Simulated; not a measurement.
# Na4I4Ga4Tb2, r2SCAN: a self-consistent calculation at fixed positions

Program: an electronic-structure code (development build), plane waves with its own PAW datasets. The cell is a stack of two films. It was generated, and needn't be a real material.

## Input

Lengths are in Å, energies in eV and positions fractional. Keys for the starting density, mixing and convergence are left out.

```yaml
crystal:
  lattice:
    - [4.431265, 0.000282, -4.0e-05]
    - [-2.215388, 3.837433, 0.00053]
    - [-0.00022, 0.00327, 24.580292]
  atoms:
    - { symbol: Na, position: [0.482219, 0.427271, 0.133427] }
    - { symbol: Na, position: [0.148711, 0.760812, 0.292377] }
    - { symbol: Na, position: [0.835377, 0.103867, 0.460383] }
    - { symbol: Na, position: [0.4581, 0.403397, 0.626414] }
    - { symbol: I, position: [0.153141, 0.717339, 0.046249] }
    - { symbol: I, position: [0.852207, 0.080051, 0.206342] }
    - { symbol: I, position: [0.510756, 0.448663, 0.379644] }
    - { symbol: I, position: [0.194013, 0.765638, 0.554494] }
    - { symbol: Ga, position: [0.312992, 0.035028, 0.72026] }
    - { symbol: Ga, position: [0.3742, 0.051567, 0.866527] }
    - { symbol: Ga, position: [0.605434, 0.705112, 0.719058] }
    - { symbol: Ga, position: [0.670374, 0.70026, 0.865007] }
    - { symbol: Tb, position: [0.033999, 0.38457, 0.799718] }
    - { symbol: Tb, position: [0.950452, 0.351578, 0.945253] }
kpoints:
  mp_grid: { grid: [5, 5, 1], shift: [0.0, 0.0, 0.0] }
magnetization:
  spin_polarized: false
scf:
  occupations: { method: fermi_dirac, width: 0.0595 }
  lower_state_search: standard
hamiltonian:
  pseudopotentials: { kind: paw }
  xc: r2scan
basis:
  ecutwfc: 500
```

## Result

- Free energy: -71143.0154 eV per cell, -5081.6440 eV per atom (its zero depends on the PAW datasets)
- Energy extrapolated to zero smearing: -71142.9457 eV per cell
- Valence electrons: 194
- k-points at the start of the run: 13
- Spin: not polarised

Electrons near each atom are the smooth valence density's integral over a sphere (radii in Å: Na 1.40, I 1.40, Ga 1.40, Tb 1.40). The spheres may overlap, only waves up to 11 Å⁻¹ are summed, and the values aren't ionic charges.

| Atom | Electrons |
|---|---|
| Na 1 | 8.19 |
| Na 2 | 8.14 |
| Na 3 | 8.14 |
| Na 4 | 8.36 |
| I 5 | 15.17 |
| I 6 | 15.15 |
| I 7 | 15.14 |
| I 8 | 15.15 |
| Ga 9 | 12.10 |
| Ga 10 | 12.24 |
| Ga 11 | 12.13 |
| Ga 12 | 12.24 |
| Tb 13 | 16.84 |
| Tb 14 | 16.80 |

Long-wave Fourier components of the smooth valence density, as its integral over the cell times exp(-iG·r), in electrons:

| h k l | d, Å | Re | Im |
|---|---|---|---|
| 0 0 1 | 24.580 | 17.0 | 30.9 |
| 0 0 2 | 12.290 | -14.7 | 17.7 |
| 0 0 3 | 8.193 | -12.3 | -0.79 |
| 0 0 4 | 6.145 | -4.45 | -0.16 |
| 0 0 5 | 4.916 | 3.64 | 5.91 |
| 0 0 6 | 4.097 | -9.94 | -33.0 |
| 1 0 0 | 3.838 | 2.09 | -13.3 |
| 0 1 0 | 3.838 | -12.9 | 4.10 |
| 1 -1 0 | 3.837 | -8.88 | 2.43 |
| 1 0 1 | 3.792 | 29.8 | -3.75 |
| 0 1 1 | 3.792 | -8.33 | -8.82 |
| 1 0 -1 | 3.792 | 8.57 | 12.1 |
| 1 -1 -1 | 3.792 | -18.8 | 13.1 |
| 0 1 -1 | 3.792 | -3.10 | -2.84 |

This state isn't known to be the ground state.
